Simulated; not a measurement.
# Ca2TlC2O6, PBE: a self-consistent calculation at fixed positions

Program: an electronic-structure code (development build), plane waves with its own PAW datasets. The cell is a crystal's, with a point defect. It was generated, and needn't be a real material.

## Input

Lengths are in Å, energies in eV and positions fractional. Keys for the starting density, mixing and convergence are left out.

```yaml
crystal:
  lattice:
    - [5.290603, -0.044148, -0.024874]
    - [-2.683535, 4.608362, -0.058515]
    - [-0.060161, -0.198154, 12.680333]
  atoms:
    - { symbol: Ca, position: [0.358706, 0.697172, 0.302102] }
    - { symbol: Ca, position: [0.631471, 0.329354, 0.804898] }
    - { symbol: Tl, position: [0.642655, 0.35205, 0.504193] }
    - { symbol: C, position: [0.985229, 0.011095, 0.419363] }
    - { symbol: C, position: [0.005638, 0.00936, 0.923093] }
    - { symbol: O, position: [0.152227, 0.862013, 0.421915] }
    - { symbol: O, position: [0.259542, 0.153237, 0.93119] }
    - { symbol: O, position: [0.1365, 0.303615, 0.418599] }
    - { symbol: O, position: [0.843409, 0.143348, 0.924137] }
    - { symbol: O, position: [0.712101, 0.825858, 0.433909] }
    - { symbol: O, position: [0.872224, 0.746643, 0.916432] }
kpoints:
  mp_grid: { grid: [4, 4, 2], shift: [0.0, 0.0, 0.0] }
magnetization:
  spin_polarized: false
scf:
  occupations: { method: methfessel_paxton, width: 0.0124 }
  lower_state_search: "off"
hamiltonian:
  pseudopotentials: { kind: paw }
  xc: pbe
basis:
  ecutwfc: 420
```

## Result

- Free energy: -18983.9489 eV per cell, -1725.8135 eV per atom (its zero depends on the PAW datasets)
- Energy extrapolated to zero smearing: -18983.9489 eV per cell
- Valence electrons: 77
- k-points at the start of the run: 20
- Spin: not polarised

Electrons near each atom are the smooth valence density's integral over a sphere (radii in Å: Ca 1.40, Tl 1.40, C 1.06, O 0.95). The spheres may overlap, only waves up to 11 Å⁻¹ are summed, and the values aren't ionic charges.

| Atom | Electrons |
|---|---|
| Ca 1 | 8.38 |
| Ca 2 | 8.36 |
| Tl 3 | 11.16 |
| C 4 | 5.22 |
| C 5 | 6.63 |
| O 6 | 5.72 |
| O 7 | 6.15 |
| O 8 | 5.83 |
| O 9 | 5.80 |
| O 10 | 5.93 |
| O 11 | 6.06 |

Long-wave Fourier components of the smooth valence density, as its integral over the cell times exp(-iG·r), in electrons:

| h k l | d, Å | Re | Im |
|---|---|---|---|
| 0 0 1 | 12.675 | -12.0 | 0.37 |
| 0 0 2 | 6.338 | 22.2 | 43.4 |
| 1 -1 0 | 4.616 | 8.55 | -8.74 |
| 0 1 0 | 4.584 | 4.45 | -7.19 |
| 1 0 0 | 4.549 | 1.85 | 7.27 |
| 0 1 -1 | 4.355 | -7.67 | -3.16 |
| 1 -1 1 | 4.347 | 18.2 | 2.04 |
| 1 -1 -1 | 4.327 | -10.8 | -1.76 |
| 1 0 -1 | 4.314 | 20.4 | 1.15 |
| 0 1 1 | 4.269 | 21.6 | -3.65 |
| 1 0 1 | 4.249 | -7.13 | 1.02 |
| 0 0 3 | 4.225 | -9.10 | 1.39 |
| 0 1 -2 | 3.771 | 8.58 | -15.9 |
| 1 -1 2 | 3.744 | 10.4 | 2.65 |

This state isn't known to be the ground state.
